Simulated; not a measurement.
# YFeO2, r2SCAN: a self-consistent calculation at fixed positions

Program: an electronic-structure code (development build), plane waves with its own PAW datasets. The cell is a known structure type with other elements put in, at an estimated volume. It was generated, and needn't be a real material.

## Input

Lengths are in Å, energies in eV and positions fractional. Keys for the starting density, mixing and convergence are left out.

```yaml
crystal:
  lattice:
    - [3.83565, 0.0, 0.0]
    - [0.0, 3.83565, 0.0]
    - [0.0, 0.0, 3.339494]
  atoms:
    - { symbol: "Y", position: [0.5, 0.5, 0.5] }
    - { symbol: Fe, position: [0.0, 0.0, 0.0] }
    - { symbol: O, position: [0.5, 0.0, 0.0] }
    - { symbol: O, position: [0.0, 0.5, 0.0] }
kpoints:
  mp_grid: { grid: [5, 5, 5], shift: [0.0, 0.0, 0.5] }
magnetization:
  spin_polarized: false
scf:
  occupations: { method: fermi_dirac }
  lower_state_search: "off"
hamiltonian:
  pseudopotentials: { kind: paw }
  xc: r2scan
basis:
  ecutwfc: 500
```

## Result

- Free energy: -9486.0832 eV per cell, -2371.5208 eV per atom (its zero depends on the PAW datasets)
- Energy extrapolated to zero smearing: -9486.0240 eV per cell
- Valence electrons: 39
- k-points at the start of the run: 18
- Spin: not polarised

Electrons near each atom are the smooth valence density's integral over a sphere (radii in Å: Y 1.40, Fe 1.40, O 0.95). The spheres may overlap, only waves up to 11 Å⁻¹ are summed, and the values aren't ionic charges.

| Atom | Electrons |
|---|---|
| Y 1 | 8.77 |
| Fe 2 | 16.49 |
| O 3 | 5.77 |
| O 4 | 5.77 |

Long-wave Fourier components of the smooth valence density, as its integral over the cell times exp(-iG·r), in electrons:

| h k l | d, Å | Re | Im |
|---|---|---|---|
| 0 1 0 | 3.836 | 6.31 | 0.00 |
| 1 0 0 | 3.836 | 6.31 | 0.00 |
| 0 0 1 | 3.340 | 15.7 | 0.00 |
| 1 1 0 | 2.712 | 7.07 | 0.00 |
| 1 -1 0 | 2.712 | 7.07 | 0.00 |
| 0 1 1 | 2.519 | 14.3 | 0.00 |
| 0 1 -1 | 2.519 | 14.3 | 0.00 |
| 1 0 1 | 2.519 | 14.3 | 0.00 |
| 1 0 -1 | 2.519 | 14.3 | 0.00 |
| 1 1 1 | 2.105 | -0.81 | 0.00 |
| 1 1 -1 | 2.105 | -0.81 | 0.00 |
| 1 -1 1 | 2.105 | -0.81 | 0.00 |
| 1 -1 -1 | 2.105 | -0.81 | 0.00 |
| 0 2 0 | 1.918 | 16.4 | 0.00 |

This state isn't known to be the ground state.
